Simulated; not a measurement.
# Tb2Ge4Co4, PBE: a self-consistent calculation at fixed positions

Program: an electronic-structure code (development build), plane waves with its own PAW datasets. The cell matches entry 1006161 of the Crystallography Open Database, at 1.012 times its volume per atom.

## Input

Lengths are in Å, energies in eV and positions fractional. Keys for the starting density, mixing and convergence are left out.

```yaml
crystal:
  lattice:
    - [-3.99485037, 3.99485037, 10.14324536]
    - [1.99742519, -1.99742519, 5.07162268]
    - [1.99742519, 1.99742519, -5.07162268]
  atoms:
    - { symbol: Tb, position: [0.0, 0.0, 0.0] }
    - { symbol: Tb, position: [0.5, 0.0, 0.0] }
    - { symbol: Ge, position: [0.18625, 0.3725, 0.0] }
    - { symbol: Ge, position: [0.68625, 0.3725, 0.0] }
    - { symbol: Ge, position: [0.31375, 0.6275, 0.0] }
    - { symbol: Ge, position: [0.81375, 0.6275, 0.0] }
    - { symbol: Co, position: [0.375, 0.25, 0.5] }
    - { symbol: Co, position: [0.875, 0.25, 0.5] }
    - { symbol: Co, position: [0.125, 0.75, 0.5] }
    - { symbol: Co, position: [0.625, 0.75, 0.5] }
kpoints:
  mp_grid: { grid: [3, 5, 6], shift: [0.0, 0.5, 0.5] }
magnetization:
  spin_polarized: true
scf:
  occupations: { method: fermi_dirac }
hamiltonian:
  pseudopotentials: { kind: paw }
  xc: pbe
basis:
  ecutwfc: 420
```

## Result

- Free energy: -57578.0980 eV per cell, -5757.8098 eV per atom (its zero depends on the PAW datasets)
- Energy extrapolated to zero smearing: -57577.8263 eV per cell
- Valence electrons: 162
- k-points at the start of the run: 45
- Spin: collinear
- Total spin moment of the cell: about 12.2 μB

Electrons near each atom are the smooth valence density's integral over a sphere (radii in Å: Tb 1.40, Ge 1.40, Co 1.39). The spheres may overlap, only waves up to 11 Å⁻¹ are summed, and the values aren't ionic charges. The spin moments are the program's own, from other spheres that don't overlap.

| Atom | Electrons | Spin moment, μB |
|---|---|---|
| Tb 1 | 16.76 | 5.86 |
| Tb 2 | 16.76 | 5.86 |
| Ge 3 | 13.39 | -0.01 |
| Ge 4 | 13.39 | -0.01 |
| Ge 5 | 13.39 | -0.01 |
| Ge 6 | 13.39 | -0.01 |
| Co 7 | 16.87 | 0.12 |
| Co 8 | 16.87 | 0.12 |
| Co 9 | 16.87 | 0.12 |
| Co 10 | 16.87 | 0.12 |

Long-wave Fourier components of the smooth valence density, as its integral over the cell times exp(-iG·r), in electrons:

| h k l | d, Å | Re | Im |
|---|---|---|---|
| 2 1 -1 | 5.072 | -31.4 | 0.00 |
| 0 1 0 | 3.717 | -3.38 | 0.00 |
| 2 0 -1 | 3.717 | -3.38 | 0.00 |
| 0 1 -1 | 3.717 | -3.38 | 0.00 |
| 2 0 0 | 3.717 | -3.38 | 0.00 |
| 0 0 1 | 2.825 | 10.3 | 0.00 |
| 2 -1 0 | 2.825 | 10.3 | 0.00 |
| 2 2 -1 | 2.581 | 46.3 | 0.00 |
| 4 1 -2 | 2.581 | 46.3 | 0.00 |
| 2 2 -2 | 2.581 | 46.3 | 0.00 |
| 4 1 -1 | 2.581 | 46.3 | 0.00 |
| 4 2 -2 | 2.536 | 30.5 | 0.00 |
| 0 2 -1 | 2.468 | 63.2 | 0.00 |
| 2 1 -2 | 2.468 | 63.2 | 0.00 |

This state isn't known to be the ground state. An open f shell has many self-consistent states, and a run often ends in a higher one.
